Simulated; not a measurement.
# Pr2Ti2S2O5, PBE: a self-consistent calculation at fixed positions

Program: an electronic-structure code (development build), plane waves with its own PAW datasets. The cell is a slab in vacuum. It was generated, and needn't be a real material.

## Input

Lengths are in Å, energies in eV and positions fractional. Keys for the starting density, mixing and convergence are left out.

```yaml
crystal:
  lattice:
    - [3.83641, 0.0, 0.0]
    - [-0.0148, -3.852259, 0.0]
    - [0.0, 0.0, 20.831671]
  atoms:
    - { symbol: Pr, position: [0.601199, 0.562743, 0.229216] }
    - { symbol: Pr, position: [0.150151, 0.057859, 0.410554] }
    - { symbol: Ti, position: [0.676611, 0.563759, 0.511412] }
    - { symbol: Ti, position: [0.074072, 0.055034, 0.130211] }
    - { symbol: S, position: [0.636538, 0.561393, 0.371085] }
    - { symbol: S, position: [0.104525, 0.056684, 0.267643] }
    - { symbol: O, position: [0.658982, 0.057208, 0.490116] }
    - { symbol: O, position: [0.169705, 0.566661, 0.489188] }
    - { symbol: O, position: [0.078716, 0.540853, 0.148757] }
    - { symbol: O, position: [0.579788, 0.03734, 0.151447] }
    - { symbol: O, position: [0.057065, 0.037982, 0.04339] }
kpoints:
  mp_grid: { grid: [5, 5, 1], shift: [0.0, 0.5, 0.0] }
magnetization:
  spin_polarized: false
scf:
  occupations: { method: fermi_dirac }
  lower_state_search: "off"
hamiltonian:
  pseudopotentials: { kind: paw }
  xc: pbe
basis:
  ecutwfc: 420
```

## Result

- Free energy: -23523.2604 eV per cell, -2138.4782 eV per atom (its zero depends on the PAW datasets)
- Energy extrapolated to zero smearing: -23522.7703 eV per cell
- Valence electrons: 92
- k-points at the start of the run: 13
- Spin: not polarised

Electrons near each atom are the smooth valence density's integral over a sphere (radii in Å: Pr 1.40, Ti 1.40, S 1.32, O 0.95). The spheres may overlap, only waves up to 11 Å⁻¹ are summed, and the values aren't ionic charges.

| Atom | Electrons |
|---|---|
| Pr 1 | 10.41 |
| Pr 2 | 10.43 |
| Ti 3 | 11.36 |
| Ti 4 | 12.00 |
| S 5 | 5.44 |
| S 6 | 5.45 |
| O 7 | 5.71 |
| O 8 | 5.71 |
| O 9 | 5.70 |
| O 10 | 5.71 |
| O 11 | 5.43 |

Long-wave Fourier components of the smooth valence density, as its integral over the cell times exp(-iG·r), in electrons:

| h k l | d, Å | Re | Im |
|---|---|---|---|
| 0 0 1 | 20.832 | -16.5 | -49.4 |
| 0 0 2 | 10.416 | 11.5 | -10.9 |
| 0 0 3 | 6.944 | -33.9 | -13.7 |
| 0 0 4 | 5.208 | 6.00 | 12.7 |
| 0 0 5 | 4.166 | -9.41 | 2.97 |
| 0 1 0 | 3.852 | 5.41 | -0.07 |
| 1 0 0 | 3.836 | 7.16 | 0.75 |
| 0 1 1 | 3.788 | 11.4 | -10.3 |
| 0 1 -1 | 3.788 | 14.2 | 0.81 |
| 1 0 1 | 3.773 | 7.80 | -12.2 |
| 1 0 -1 | 3.773 | 13.4 | -3.04 |
| 0 1 2 | 3.613 | 1.14 | -3.98 |
| 0 1 -2 | 3.613 | 3.08 | 4.13 |
| 1 0 2 | 3.600 | 4.85 | -4.49 |

This state isn't known to be the ground state.
